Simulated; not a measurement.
# O4Al2Rb2, r2SCAN: a self-consistent calculation at fixed positions

Program: an electronic-structure code (development build), plane waves with its own PAW datasets. The cell is a known structure type with other elements put in, at an estimated volume. It was generated, and needn't be a real material.

## Input

Lengths are in Å, energies in eV and positions fractional. Keys for the starting density, mixing and convergence are left out.

```yaml
crystal:
  lattice:
    - [0.0, 3.950461, 3.950461]
    - [3.950461, 0.0, 3.950461]
    - [3.950461, 3.950461, 0.0]
  atoms:
    - { symbol: O, position: [0.125, 0.125, 0.125] }
    - { symbol: O, position: [0.625, 0.125, 0.125] }
    - { symbol: O, position: [0.125, 0.125, 0.625] }
    - { symbol: O, position: [0.125, 0.625, 0.125] }
    - { symbol: Al, position: [0.0, 0.0, 0.0] }
    - { symbol: Al, position: [0.25, 0.25, 0.25] }
    - { symbol: Rb, position: [0.5, 0.5, 0.5] }
    - { symbol: Rb, position: [0.75, 0.75, 0.75] }
kpoints:
  mp_grid: { grid: [4, 4, 4], shift: [0.0, 0.0, 0.0] }
magnetization:
  spin_polarized: false
scf:
  occupations: { method: gaussian, width: 0.0137 }
  lower_state_search: "off"
hamiltonian:
  pseudopotentials: { kind: paw }
  xc: r2scan
basis:
  ecutwfc: 500
```

## Result

- Free energy: -9922.7785 eV per cell, -1240.3473 eV per atom (its zero depends on the PAW datasets)
- Energy extrapolated to zero smearing: -9922.7785 eV per cell
- Valence electrons: 48
- k-points at the start of the run: 8
- Spin: not polarised

Electrons near each atom are the smooth valence density's integral over a sphere (radii in Å: O 0.95, Al 1.40, Rb 1.40). The spheres may overlap, only waves up to 11 Å⁻¹ are summed, and the values aren't ionic charges.

| Atom | Electrons |
|---|---|
| O 1 | 5.89 |
| O 2 | 5.89 |
| O 3 | 5.89 |
| O 4 | 5.89 |
| Al 5 | 5.14 |
| Al 6 | 5.14 |
| Rb 7 | 7.47 |
| Rb 8 | 7.47 |

Long-wave Fourier components of the smooth valence density, as its integral over the cell times exp(-iG·r), in electrons:

| h k l | d, Å | Re | Im |
|---|---|---|---|
| 0 1 0 | 4.562 | 3.05 | -3.05 |
| 1 0 0 | 4.562 | 3.05 | -3.05 |
| 1 1 1 | 4.562 | 3.05 | 3.05 |
| 0 0 1 | 4.562 | 3.05 | -3.05 |
| 1 2 1 | 2.793 | 8.09 | 0.00 |
| 2 1 1 | 2.793 | 8.09 | 0.00 |
| 0 1 -1 | 2.793 | 8.09 | 0.00 |
| 1 0 -1 | 2.793 | 8.09 | 0.00 |
| 1 1 2 | 2.793 | 8.09 | 0.00 |
| 1 -1 0 | 2.793 | 8.09 | 0.00 |
| 0 1 2 | 2.382 | -8.21 | -8.21 |
| 0 2 1 | 2.382 | -8.21 | -8.21 |
| 1 0 2 | 2.382 | -8.21 | -8.21 |
| 1 1 -1 | 2.382 | -8.21 | 8.21 |

This state isn't known to be the ground state.
